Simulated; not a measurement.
# O6Na4Sb2, r2SCAN: a self-consistent calculation at fixed positions

Program: an electronic-structure code (development build), plane waves with its own PAW datasets. The cell is a known structure type with other elements put in, at an estimated volume. It was generated, and needn't be a real material.

## Input

Lengths are in Å, energies in eV and positions fractional. Keys for the starting density, mixing and convergence are left out.

```yaml
crystal:
  lattice:
    - [6.561832, 0.0, 0.0]
    - [3.280916, -5.732358, 0.0]
    - [0.0, 0.0, -5.18818]
  atoms:
    - { symbol: O, position: [0.421, 0.726, 0.0] }
    - { symbol: O, position: [0.579, 0.274, 0.5] }
    - { symbol: O, position: [0.853, 0.726, 0.5] }
    - { symbol: O, position: [0.147, 0.274, 0.0] }
    - { symbol: Na, position: [0.503, 0.66, 0.445] }
    - { symbol: Na, position: [0.497, 0.34, 0.945] }
    - { symbol: Na, position: [0.837, 0.66, 0.945] }
    - { symbol: Na, position: [0.163, 0.34, 0.445] }
    - { symbol: Sb, position: [0.14, 0.0, 0.875] }
    - { symbol: Sb, position: [0.86, 0.0, 0.375] }
    - { symbol: O, position: [0.14, 0.0, 0.5] }
    - { symbol: O, position: [0.86, 0.0, 0.0] }
kpoints:
  mp_grid: { grid: [3, 3, 4], shift: [0.0, 0.0, 0.5] }
magnetization:
  spin_polarized: false
scf:
  occupations: { method: fermi_dirac, width: 0.0203 }
  lower_state_search: "off"
hamiltonian:
  pseudopotentials: { kind: paw }
  xc: r2scan
basis:
  ecutwfc: 500
```

## Result

- Free energy: -22365.4892 eV per cell, -1863.7908 eV per atom (its zero depends on the PAW datasets)
- Energy extrapolated to zero smearing: -22365.4892 eV per cell
- Valence electrons: 102
- k-points at the start of the run: 8
- Spin: not polarised

Electrons near each atom are the smooth valence density's integral over a sphere (radii in Å: O 0.95, Na 1.40, Sb 1.40). The spheres may overlap, only waves up to 11 Å⁻¹ are summed, and the values aren't ionic charges.

| Atom | Electrons |
|---|---|
| O 1 | 5.67 |
| O 2 | 5.67 |
| O 3 | 5.67 |
| O 4 | 5.67 |
| Na 5 | 8.34 |
| Na 6 | 8.34 |
| Na 7 | 8.34 |
| Na 8 | 8.34 |
| Sb 9 | 13.79 |
| Sb 10 | 13.79 |
| O 11 | 5.82 |
| O 12 | 5.82 |

Long-wave Fourier components of the smooth valence density, as its integral over the cell times exp(-iG·r), in electrons:

| h k l | d, Å | Re | Im |
|---|---|---|---|
| 0 1 0 | 5.732 | 15.4 | 0.00 |
| 1 0 0 | 5.695 | 12.0 | 0.00 |
| 1 1 0 | 5.695 | 12.0 | 0.00 |
| 1 0 1 | 3.835 | 7.05 | -5.18 |
| 1 0 -1 | 3.835 | -7.05 | -5.18 |
| 1 1 1 | 3.835 | 7.05 | -5.18 |
| 1 1 -1 | 3.835 | -7.05 | -5.18 |
| 1 2 0 | 3.302 | 35.3 | 0.00 |
| 1 -1 0 | 3.302 | 35.3 | 0.00 |
| 2 1 0 | 3.281 | -36.9 | 0.00 |
| 0 2 0 | 2.866 | -2.64 | 0.00 |
| 2 0 0 | 2.848 | 4.86 | 0.00 |
| 2 2 0 | 2.848 | 4.86 | 0.00 |
| 1 2 1 | 2.786 | 16.5 | -9.00 |

This state isn't known to be the ground state.
